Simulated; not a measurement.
# F6AgNi, PBE +U: a self-consistent calculation at fixed positions

Program: an electronic-structure code (development build), plane waves with its own PAW datasets. The cell is a known structure type with other elements put in, then strained and with its atoms displaced. It was generated, and needn't be a real material.

## Input

Lengths are in Å, energies in eV and positions fractional. Keys for the starting density, mixing and convergence are left out.

```yaml
crystal:
  lattice:
    - [5.108354, 0.078247, 0.01229]
    - [-2.486413, 4.317078, -0.010015]
    - [-0.033722, -2.908295, 4.895575]
  atoms:
    - { symbol: F, position: [0.194526, 0.874072, 0.766039] }
    - { symbol: F, position: [0.809075, 0.036804, 0.715577] }
    - { symbol: F, position: [0.643509, 0.537205, 0.778836] }
    - { symbol: F, position: [0.761816, 0.094587, 0.243801] }
    - { symbol: F, position: [0.157443, 0.895872, 0.247825] }
    - { symbol: F, position: [0.378993, 0.437039, 0.230489] }
    - { symbol: Ag, position: [0.024887, 0.037875, 0.016533] }
    - { symbol: Ni, position: [0.515267, 0.000509, 0.488848], spin: -3.0 }
kpoints:
  mp_grid: { grid: [4, 5, 4], shift: [0.5, 0.5, 0.5] }
magnetization:
  spin_polarized: true
scf:
  occupations: { method: cold, width: 0.0405 }
  lower_state_search: "off"
hamiltonian:
  pseudopotentials: { kind: paw }
  xc: pbe
  hubbard: { projectors: atomic, sites: [{ species: Ni, l: d, u_eff: 3.79 }] }
basis:
  ecutwfc: 420
```

## Result

- Free energy: -18270.4748 eV per cell, -2283.8094 eV per atom (its zero depends on the PAW datasets)
- Valence electrons: 79
- Spin: collinear
- Total spin moment of the cell: about -1.0 μB

Electrons near each atom are the smooth valence density's integral over a sphere (radii in Å: F 0.96, Ag 1.40, Ni 1.38). The spheres may overlap, only waves up to 11 Å⁻¹ are summed, and the values aren't ionic charges. The spin moments are the program's own, from other spheres that don't overlap.

| Atom | Electrons | Spin moment, μB |
|---|---|---|
| F 1 | 6.73 | 0.01 |
| F 2 | 6.72 | 0.11 |
| F 3 | 6.64 | 0.01 |
| F 4 | 6.72 | 0.00 |
| F 5 | 6.69 | 0.16 |
| F 6 | 6.78 | 0.02 |
| Ag 7 | 19.41 | 0.31 |
| Ni 8 | 17.36 | -1.56 |

Eigenvalues of the Hubbard occupation matrices (spin up; spin down):

- Ni 8 3d: 0.12 0.24 1.00 1.00 1.00; 0.96 0.99 1.00 1.00 1.00

Long-wave Fourier components of the smooth valence density, as its integral over the cell times exp(-iG·r), in electrons:

| h k l | d, Å | Re | Im |
|---|---|---|---|
| 0 0 1 | 4.893 | 1.51 | -2.90 |
| 1 0 0 | 4.276 | -0.42 | 0.78 |
| 0 1 -1 | 4.177 | 3.66 | -0.08 |
| 1 -1 0 | 4.162 | 5.05 | 0.68 |
| 1 0 -1 | 3.809 | 34.7 | -5.50 |
| 1 -1 1 | 3.748 | 33.9 | -1.96 |
| 0 1 0 | 3.742 | 36.5 | -1.10 |
| 1 0 1 | 2.840 | 16.4 | -3.59 |
| 0 1 -2 | 2.809 | 19.5 | -1.72 |
| 1 -1 -1 | 2.797 | 21.1 | -2.44 |
| 1 1 -1 | 2.558 | 14.1 | -5.97 |
| 2 -1 0 | 2.553 | 2.85 | -4.36 |
| 1 -2 1 | 2.491 | 14.1 | 4.34 |
| 1 0 -2 | 2.450 | -2.25 | 3.36 |

This state isn't known to be the ground state.
